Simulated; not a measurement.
# Au2TmSb, PBE: a self-consistent calculation at fixed positions

Program: an electronic-structure code (development build), plane waves with its own PAW datasets. The cell is a known structure type with other elements put in, then strained and with its atoms displaced. It was generated, and needn't be a real material.

## Input

Lengths are in Å, energies in eV and positions fractional. Keys for the starting density, mixing and convergence are left out.

```yaml
crystal:
  lattice:
    - [0.023605, 3.426807, 3.448077]
    - [3.448423, 0.039308, 3.432373]
    - [3.539393, 3.502074, -0.051661]
  atoms:
    - { symbol: Au, position: [0.231099, 0.200692, 0.269503] }
    - { symbol: Au, position: [0.753124, 0.708321, 0.797568] }
    - { symbol: Tm, position: [0.498951, 0.495052, 0.492543] }
    - { symbol: Sb, position: [0.000671, 0.027905, 0.010888] }
kpoints:
  mp_grid: { grid: [5, 5, 5], shift: [0.0, 0.5, 0.5] }
magnetization:
  spin_polarized: false
scf:
  occupations: { method: fermi_dirac }
  lower_state_search: "off"
hamiltonian:
  pseudopotentials: { kind: paw }
  xc: pbe
basis:
  ecutwfc: 420
```

## Result

- Free energy: -45696.4283 eV per cell, -11424.1071 eV per atom (its zero depends on the PAW datasets)
- Energy extrapolated to zero smearing: -45696.2473 eV per cell
- Valence electrons: 76
- k-points at the start of the run: 63
- Spin: not polarised

Electrons near each atom are the smooth valence density's integral over a sphere (radii in Å: Au 1.40, Tm 1.40, Sb 1.40). The spheres may overlap, only waves up to 11 Å⁻¹ are summed, and the values aren't ionic charges.

| Atom | Electrons |
|---|---|
| Au 1 | 17.96 |
| Au 2 | 17.95 |
| Tm 3 | 20.99 |
| Sb 4 | 13.14 |

Long-wave Fourier components of the smooth valence density, as its integral over the cell times exp(-iG·r), in electrons:

| h k l | d, Å | Re | Im |
|---|---|---|---|
| 0 0 1 | 4.084 | -4.86 | -2.15 |
| 1 1 1 | 4.004 | -12.7 | -4.83 |
| 1 0 0 | 3.967 | -5.33 | -0.06 |
| 0 1 0 | 3.944 | -6.80 | -2.22 |
| 0 1 1 | 3.480 | 0.52 | -3.01 |
| 1 1 0 | 3.465 | 2.04 | -9.75 |
| 1 0 1 | 3.443 | 1.26 | 4.36 |
| 1 1 2 | 2.489 | 39.5 | -2.05 |
| 1 0 -1 | 2.479 | 39.9 | 4.87 |
| 0 1 -1 | 2.455 | 37.7 | 8.07 |
| 1 2 1 | 2.433 | 37.1 | 6.00 |
| 2 1 1 | 2.430 | 38.6 | 2.62 |
| 1 -1 0 | 2.408 | 38.7 | -3.47 |
| 0 1 2 | 2.128 | -9.35 | -3.05 |

This state isn't known to be the ground state.
